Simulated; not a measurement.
# O7K6Bi2, PBE: a self-consistent calculation at fixed positions

Program: an electronic-structure code (development build), plane waves with its own PAW datasets. The cell is a crystal's, with a point defect. It was generated, and needn't be a real material.

## Input

Lengths are in Å, energies in eV and positions fractional. Keys for the starting density, mixing and convergence are left out.

```yaml
crystal:
  lattice:
    - [6.272569, -0.005459, 0.000732]
    - [-1.714597, 6.188239, 0.000705]
    - [-0.835692, -1.800279, 7.192761]
  atoms:
    - { symbol: O, position: [0.022136, 0.101571, 0.229807] }
    - { symbol: O, position: [0.98365, 0.890502, 0.758917] }
    - { symbol: K, position: [0.163725, 0.765318, 0.159186] }
    - { symbol: K, position: [0.83948, 0.23965, 0.836277] }
    - { symbol: O, position: [0.171095, 0.54472, 0.428606] }
    - { symbol: O, position: [0.826456, 0.444107, 0.573999] }
    - { symbol: O, position: [0.752857, 0.479154, 0.147201] }
    - { symbol: O, position: [0.242313, 0.530903, 0.857055] }
    - { symbol: Bi, position: [0.837293, 0.297182, 0.316841] }
    - { symbol: Bi, position: [0.166, 0.71739, 0.678005] }
    - { symbol: K, position: [0.351806, 0.22284, 0.537581] }
    - { symbol: K, position: [0.651673, 0.778199, 0.467254] }
    - { symbol: O, position: [0.460825, 0.951214, 0.738451] }
    - { symbol: K, position: [0.327065, 0.221898, 0.033677] }
    - { symbol: K, position: [0.672094, 0.777092, 0.970319] }
kpoints:
  mp_grid: { grid: [3, 3, 3], shift: [0.5, 0.0, 0.0] }
magnetization:
  spin_polarized: false
scf:
  occupations: { method: fermi_dirac }
  lower_state_search: "off"
hamiltonian:
  pseudopotentials: { kind: paw }
  xc: pbe
basis:
  ecutwfc: 420
```

## Result

- Free energy: -37991.5069 eV per cell, -2532.7671 eV per atom (its zero depends on the PAW datasets)
- Energy extrapolated to zero smearing: -37991.5057 eV per cell
- Valence electrons: 126
- k-points at the start of the run: 14
- Spin: not polarised

Electrons near each atom are the smooth valence density's integral over a sphere (radii in Å: O 0.95, K 1.40, Bi 1.40). The spheres may overlap, only waves up to 11 Å⁻¹ are summed, and the values aren't ionic charges.

| Atom | Electrons |
|---|---|
| O 1 | 5.67 |
| O 2 | 5.73 |
| K 3 | 7.92 |
| K 4 | 7.94 |
| O 5 | 5.71 |
| O 6 | 5.71 |
| O 7 | 5.66 |
| O 8 | 5.62 |
| Bi 9 | 13.37 |
| Bi 10 | 13.60 |
| K 11 | 7.87 |
| K 12 | 7.88 |
| O 13 | 5.68 |
| K 14 | 7.90 |
| K 15 | 7.91 |

Long-wave Fourier components of the smooth valence density, as its integral over the cell times exp(-iG·r), in electrons:

| h k l | d, Å | Re | Im |
|---|---|---|---|
| 0 0 1 | 7.193 | -5.12 | 5.81 |
| 0 1 0 | 6.002 | -7.39 | 1.98 |
| 1 0 0 | 5.949 | 16.2 | -1.45 |
| 0 1 -1 | 5.282 | 22.8 | -6.09 |
| 1 -1 0 | 5.045 | -18.5 | -0.86 |
| 1 0 -1 | 5.040 | -14.7 | 5.38 |
| 1 -1 1 | 4.241 | 10.3 | -5.61 |
| 1 0 1 | 4.233 | 9.00 | -5.34 |
| 0 1 1 | 4.140 | -9.28 | 5.68 |
| 1 -1 -1 | 4.027 | 11.5 | 6.06 |
| 1 1 -1 | 3.711 | 18.6 | 3.64 |
| 1 1 0 | 3.708 | 4.39 | -3.64 |
| 0 0 2 | 3.597 | -7.15 | -2.54 |
| 0 1 -2 | 3.480 | -19.2 | 1.01 |

This state isn't known to be the ground state.
